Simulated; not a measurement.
# Cu2Si2Dy2, BLYP: a self-consistent calculation at fixed positions

Program: an electronic-structure code (development build), plane waves with its own PAW datasets. The cell is disordered. It was generated, and needn't be a real material.

## Input

Lengths are in Å, energies in eV and positions fractional. Keys for the starting density, mixing and convergence are left out.

```yaml
crystal:
  lattice:
    - [5.036607, 0.303608, 0.034041]
    - [1.721719, 4.634619, -0.098055]
    - [-1.075668, 0.449079, 5.260938]
  atoms:
    - { symbol: Cu, position: [0.482316, 0.65595, 0.19089] }
    - { symbol: Cu, position: [0.25872, 0.172878, 0.314278] }
    - { symbol: Si, position: [0.966904, 0.685652, 0.251585] }
    - { symbol: Si, position: [0.352226, 0.713795, 0.601759] }
    - { symbol: Dy, position: [0.957029, 0.504813, 0.718721] }
    - { symbol: Dy, position: [0.637479, 0.141119, 0.913783] }
kpoints:
  mp_grid: { grid: [4, 4, 4], shift: [0.0, 0.5, 0.5] }
magnetization:
  spin_polarized: false
scf:
  occupations: { method: fermi_dirac }
  lower_state_search: "off"
hamiltonian:
  pseudopotentials: { kind: paw }
  xc: blyp
basis:
  ecutwfc: 420
```

## Result

- Free energy: -35794.9058 eV per cell, -5965.8176 eV per atom (its zero depends on the PAW datasets)
- Energy extrapolated to zero smearing: -35794.2833 eV per cell
- Valence electrons: 86
- k-points at the start of the run: 32
- Spin: not polarised

Electrons near each atom are the smooth valence density's integral over a sphere (radii in Å: Cu 1.40, Si 1.40, Dy 1.40). The spheres may overlap, only waves up to 11 Å⁻¹ are summed, and the values aren't ionic charges.

| Atom | Electrons |
|---|---|
| Cu 1 | 18.61 |
| Cu 2 | 18.54 |
| Si 3 | 3.55 |
| Si 4 | 3.44 |
| Dy 5 | 18.14 |
| Dy 6 | 18.05 |

Long-wave Fourier components of the smooth valence density, as its integral over the cell times exp(-iG·r), in electrons:

| h k l | d, Å | Re | Im |
|---|---|---|---|
| 0 0 1 | 5.279 | 8.36 | -8.00 |
| 1 0 0 | 4.523 | -11.7 | -3.69 |
| 0 1 0 | 4.512 | -8.91 | -8.19 |
| 1 1 0 | 4.155 | -15.8 | -7.01 |
| 1 0 -1 | 3.835 | 9.14 | -6.36 |
| 0 1 1 | 3.559 | 9.86 | -8.11 |
| 1 1 -1 | 3.469 | 31.9 | 17.7 |
| 0 1 -1 | 3.314 | -0.34 | 6.94 |
| 1 0 1 | 3.138 | -37.0 | 34.6 |
| 1 1 1 | 3.093 | -6.14 | 4.05 |
| 1 -1 0 | 2.691 | -5.17 | 1.20 |
| 0 0 2 | 2.639 | -25.2 | 5.68 |
| 1 -1 -1 | 2.572 | -16.8 | 40.0 |
| 1 0 -2 | 2.509 | -5.24 | 12.9 |

This state isn't known to be the ground state.
